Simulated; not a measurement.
# ReO3, r2SCAN: a self-consistent calculation at fixed positions

Program: an electronic-structure code (development build), plane waves with its own PAW datasets. The cell is strained, with displaced atoms. It was generated, and needn't be a real material.

## Input

Lengths are in Å, energies in eV and positions fractional. Keys for the starting density, mixing and convergence are left out.

```yaml
crystal:
  lattice:
    - [3.740473, -0.02261, 0.003224]
    - [-0.02261, 3.767217, -0.037905]
    - [0.003224, -0.037905, 3.936654]
  atoms:
    - { symbol: Re, position: [0.998479, 0.987731, 0.985954] }
    - { symbol: O, position: [0.503743, 0.005958, 0.997726] }
    - { symbol: O, position: [0.988392, 0.499544, 0.997837] }
    - { symbol: O, position: [0.996874, 0.001672, 0.508823] }
kpoints:
  mp_grid: { grid: [5, 5, 5], shift: [0.0, 0.0, 0.5] }
magnetization:
  spin_polarized: true
scf:
  occupations: { method: fermi_dirac }
hamiltonian:
  pseudopotentials: { kind: paw }
  xc: r2scan
basis:
  ecutwfc: 500
```

## Result

- Free energy: -12585.4633 eV per cell, -3146.3658 eV per atom (its zero depends on the PAW datasets)
- Energy extrapolated to zero smearing: -12585.4356 eV per cell
- Valence electrons: 33
- k-points at the start of the run: 63
- Spin: collinear, with every site's spin moment under 0.01 μB

Electrons near each atom are the smooth valence density's integral over a sphere (radii in Å: Re 1.40, O 0.95). The spheres may overlap, only waves up to 11 Å⁻¹ are summed, and the values aren't ionic charges.

| Atom | Electrons |
|---|---|
| Re 1 | 14.66 |
| O 2 | 5.84 |
| O 3 | 5.82 |
| O 4 | 5.71 |

Long-wave Fourier components of the smooth valence density, as the integral over the cell of the density times exp(-iG·r), in electrons:

| h k l | d, Å | Re | Im |
|---|---|---|---|
| 0 0 1 | 3.936 | 14.9 | 1.32 |
| 0 1 0 | 3.767 | 14.6 | 0.50 |
| 1 0 0 | 3.740 | 14.5 | 0.67 |
| 0 1 -1 | 2.748 | 3.02 | -0.45 |
| 1 0 1 | 2.713 | 2.91 | 1.27 |
| 1 0 -1 | 2.709 | 2.93 | -0.49 |
| 0 1 1 | 2.695 | 2.84 | 1.32 |
| 1 -1 0 | 2.670 | 2.83 | -0.70 |
| 1 1 0 | 2.638 | 2.77 | 0.59 |
| 1 -1 1 | 2.225 | -4.85 | -0.16 |
| 1 1 -1 | 2.204 | -4.81 | -0.19 |
| 1 -1 -1 | 2.194 | -4.86 | -1.33 |
| 1 1 1 | 2.179 | -4.86 | 0.97 |
| 0 0 2 | 1.968 | 13.3 | 0.61 |

This state isn't known to be the ground state.
